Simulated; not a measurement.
# Se10La3Sc2, LDA: a self-consistent calculation at fixed positions

Program: an electronic-structure code (development build), plane waves with its own PAW datasets. The cell is a known structure type with other elements put in, at an estimated volume. It was generated, and needn't be a real material.

## Input

Lengths are in Å, energies in eV and positions fractional. Keys for the starting density, mixing and convergence are left out.

```yaml
crystal:
  lattice:
    - [4.909322, 4.887574, 0.0]
    - [4.909322, -4.887574, 0.0]
    - [3.798166, 0.0, -7.984529]
  atoms:
    - { symbol: Se, position: [0.6754, 0.6754, 0.5267] }
    - { symbol: Se, position: [0.3246, 0.3246, 0.4733] }
    - { symbol: Se, position: [0.9037, 0.9037, 0.7189] }
    - { symbol: Se, position: [0.0963, 0.0963, 0.2811] }
    - { symbol: La, position: [0.25651, 0.74349, 0.5] }
    - { symbol: La, position: [0.74349, 0.25651, 0.5] }
    - { symbol: Se, position: [0.4013, 0.8717, 0.7878] }
    - { symbol: Se, position: [0.1283, 0.5987, 0.2122] }
    - { symbol: Se, position: [0.5987, 0.1283, 0.2122] }
    - { symbol: Se, position: [0.8717, 0.4013, 0.7878] }
    - { symbol: La, position: [0.0, 0.0, 0.0] }
    - { symbol: Sc, position: [0.63546, 0.63546, 0.82572] }
    - { symbol: Sc, position: [0.36454, 0.36454, 0.17428] }
    - { symbol: Se, position: [0.6455, 0.6455, 0.0978] }
    - { symbol: Se, position: [0.3545, 0.3545, 0.9022] }
kpoints:
  mp_grid: { grid: [3, 3, 3], shift: [0.0, 0.0, 0.0] }
magnetization:
  spin_polarized: false
scf:
  occupations: { method: fermi_dirac, width: 0.0108 }
  lower_state_search: "off"
hamiltonian:
  pseudopotentials: { kind: paw }
  xc: lda
basis:
  ecutwfc: 420
```

## Result

- Free energy: -76255.3404 eV per cell, -5083.6894 eV per atom (its zero depends on the PAW datasets)
- Energy extrapolated to zero smearing: -76255.3385 eV per cell
- Valence electrons: 215
- k-points at the start of the run: 10
- Spin: not polarised

Electrons near each atom are the smooth valence density's integral over a sphere (radii in Å: Se 1.40, La 1.40, Sc 1.40). The spheres may overlap, only waves up to 11 Å⁻¹ are summed, and the values aren't ionic charges.

| Atom | Electrons |
|---|---|
| Se 1 | 15.04 |
| Se 2 | 15.04 |
| Se 3 | 15.15 |
| Se 4 | 15.15 |
| La 5 | 8.10 |
| La 6 | 8.10 |
| Se 7 | 15.07 |
| Se 8 | 15.07 |
| Se 9 | 15.07 |
| Se 10 | 15.07 |
| La 11 | 8.14 |
| Sc 12 | 10.44 |
| Sc 13 | 10.44 |
| Se 14 | 15.02 |
| Se 15 | 15.02 |

Long-wave Fourier components of the smooth valence density, as its integral over the cell times exp(-iG·r), in electrons:

| h k l | d, Å | Re | Im |
|---|---|---|---|
| 0 0 1 | 7.984 | 3.18 | 0.00 |
| 0 1 0 | 6.567 | -15.3 | 0.00 |
| 1 0 0 | 6.567 | -15.3 | 0.00 |
| 0 1 1 | 6.116 | -27.5 | 0.00 |
| 1 0 1 | 6.116 | -27.5 | 0.00 |
| 1 -1 0 | 4.888 | 38.5 | 0.00 |
| 1 1 1 | 4.862 | 29.5 | 0.00 |
| 1 1 0 | 4.433 | -3.34 | 0.00 |
| 0 1 -1 | 4.428 | 17.0 | 0.00 |
| 1 0 -1 | 4.428 | 17.0 | 0.00 |
| 1 -1 1 | 4.169 | 4.08 | 0.00 |
| 1 -1 -1 | 4.169 | 4.08 | 0.00 |
| 0 1 2 | 4.027 | -0.66 | 0.00 |
| 1 0 2 | 4.027 | -0.66 | 0.00 |

This state isn't known to be the ground state.
